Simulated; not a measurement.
# O8Se4, PBE: a self-consistent calculation at fixed positions

Program: an electronic-structure code (development build), plane waves with its own PAW datasets. The cell is strained, with displaced atoms. It was generated, and needn't be a real material.

## Input

Lengths are in Å, energies in eV and positions fractional. Keys for the starting density, mixing and convergence are left out.

```yaml
crystal:
  lattice:
    - [5.221215, -0.010684, 0.016154]
    - [-0.009417, 4.576173, 0.010783]
    - [0.023984, 0.018165, 7.781681]
  atoms:
    - { symbol: O, position: [0.261518, 0.134837, 0.837657] }
    - { symbol: O, position: [0.76, 0.869518, 0.345446] }
    - { symbol: O, position: [0.748247, 0.152779, 0.854131] }
    - { symbol: O, position: [0.240077, 0.853548, 0.350823] }
    - { symbol: O, position: [0.487573, 0.627649, 0.963849] }
    - { symbol: O, position: [0.495504, 0.397378, 0.459922] }
    - { symbol: O, position: [0.995458, 0.737798, 0.672672] }
    - { symbol: O, position: [0.982781, 0.246911, 0.171669] }
    - { symbol: Se, position: [0.495284, 0.240846, 0.997405] }
    - { symbol: Se, position: [0.514756, 0.730553, 0.499577] }
    - { symbol: Se, position: [0.998558, 0.12721, 0.375579] }
    - { symbol: Se, position: [0.997318, 0.882586, 0.873039] }
kpoints:
  mp_grid: { grid: [4, 4, 3], shift: [0.5, 0.5, 0.5] }
magnetization:
  spin_polarized: false
scf:
  occupations: { method: fermi_dirac, width: 0.046 }
  lower_state_search: "off"
hamiltonian:
  pseudopotentials: { kind: paw }
  xc: pbe
basis:
  ecutwfc: 420
```

## Result

- Free energy: -26403.2365 eV per cell, -2200.2697 eV per atom (its zero depends on the PAW datasets)
- Energy extrapolated to zero smearing: -26403.2365 eV per cell
- Valence electrons: 112
- k-points at the start of the run: 24
- Spin: not polarised

Electrons near each atom are the smooth valence density's integral over a sphere (radii in Å: O 0.95, Se 1.40). The spheres may overlap, only waves up to 11 Å⁻¹ are summed, and the values aren't ionic charges.

| Atom | Electrons |
|---|---|
| O 1 | 5.73 |
| O 2 | 5.79 |
| O 3 | 5.77 |
| O 4 | 5.70 |
| O 5 | 5.57 |
| O 6 | 5.83 |
| O 7 | 5.66 |
| O 8 | 5.69 |
| Se 9 | 15.85 |
| Se 10 | 16.30 |
| Se 11 | 16.40 |
| Se 12 | 16.06 |

Long-wave Fourier components of the smooth valence density, as its integral over the cell times exp(-iG·r), in electrons:

| h k l | d, Å | Re | Im |
|---|---|---|---|
| 0 0 1 | 7.782 | -0.21 | 0.28 |
| 1 0 0 | 5.221 | 0.33 | 1.34 |
| 0 1 0 | 4.576 | 22.7 | -0.17 |
| 1 0 1 | 4.348 | -0.09 | -1.73 |
| 1 0 -1 | 4.323 | -1.57 | -0.13 |
| 0 1 1 | 3.953 | -6.73 | -19.4 |
| 0 1 -1 | 3.937 | 12.4 | -19.4 |
| 0 0 2 | 3.891 | 20.3 | 39.5 |
| 1 -1 0 | 3.448 | 24.2 | 0.61 |
| 1 1 0 | 3.434 | 23.7 | 0.17 |
| 1 -1 1 | 3.153 | 14.5 | -21.9 |
| 1 -1 -1 | 3.152 | -21.8 | -22.0 |
| 1 1 1 | 3.151 | -17.5 | 20.9 |
| 1 1 -1 | 3.133 | 15.7 | 23.7 |

This state isn't known to be the ground state.
